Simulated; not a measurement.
# PMn2, PBEsol with spin-orbit coupling: a self-consistent calculation at fixed positions

Program: an electronic-structure code (development build), plane waves with its own PAW datasets. The cell is a known structure type with other elements put in, at an estimated volume. It was generated, and needn't be a real material.

## Input

Lengths are in Å, energies in eV and positions fractional. Keys for the starting density, mixing and convergence are left out.

```yaml
crystal:
  lattice:
    - [0.0, 2.76601344, 2.76601344]
    - [2.76601344, 0.0, 2.76601344]
    - [2.76601344, 2.76601344, 0.0]
  atoms:
    - { symbol: P, position: [0.0, 0.0, 0.0] }
    - { symbol: Mn, position: [0.25, 0.25, 0.25], spin: 4.5, spin_axis: [0.49014, -0.34971, -0.79841] }
    - { symbol: Mn, position: [0.75, 0.75, 0.75], spin: 4.5, spin_axis: [0.49014, -0.34971, -0.79841] }
kpoints:
  mp_grid: { grid: [6, 6, 6], shift: [0.0, 0.0, 0.0] }
magnetization:
  noncollinear: true
  spin_orbit: true
scf:
  occupations: { method: fermi_dirac }
hamiltonian:
  pseudopotentials: { kind: paw_fr }
  xc: pbesol
basis:
  ecutwfc: 420
```

## Result

- Free energy: -8478.7325 eV per cell, -2826.2442 eV per atom (its zero depends on the PAW datasets)
- Energy extrapolated to zero smearing: -8478.6960 eV per cell
- Valence electrons: 35
- k-points at the start of the run: 112
- Spin: spinor wavefunctions
- Total spin moment of the cell: about (2.3, -1.6, -3.7) μB

Electrons near each atom are the smooth valence density's integral over a sphere (radii in Å: P 1.39, Mn 1.40). The spheres may overlap, only waves up to 11 Å⁻¹ are summed, and the values aren't ionic charges. The spin moments are the program's own, under a smooth weight round each atom that overlaps its neighbours', so an atom can show some of a neighbour's spin and they needn't add up to the total.

| Atom | Electrons | Spin moment (x, y, z), μB |
|---|---|---|
| P 1 | 5.10 | 0.03, -0.02, -0.04 |
| Mn 2 | 14.69 | 1.05, -0.75, -1.72 |
| Mn 3 | 14.69 | 1.05, -0.75, -1.72 |

Long-wave Fourier components of the smooth valence density, as the integral over the cell of the density times exp(-iG·r), in electrons:

| h k l | d, Å | Re | Im |
|---|---|---|---|
| 0 0 1 | 3.194 | 1.98 | 0.00 |
| 0 1 0 | 3.194 | 1.98 | 0.00 |
| 1 0 0 | 3.194 | 1.98 | 0.00 |
| 1 1 1 | 3.194 | 1.98 | 0.00 |
| 0 1 1 | 2.766 | -18.3 | 0.00 |
| 1 0 1 | 2.766 | -18.3 | 0.00 |
| 1 1 0 | 2.766 | -18.3 | 0.00 |
| 0 1 -1 | 1.956 | 14.9 | 0.00 |
| 1 0 -1 | 1.956 | 14.9 | 0.00 |
| 1 1 2 | 1.956 | 14.9 | 0.00 |
| 1 2 1 | 1.956 | 14.9 | 0.00 |
| 1 -1 0 | 1.956 | 14.9 | 0.00 |
| 2 1 1 | 1.956 | 14.9 | 0.00 |
| 0 1 2 | 1.668 | -0.15 | 0.00 |

This state isn't known to be the ground state.
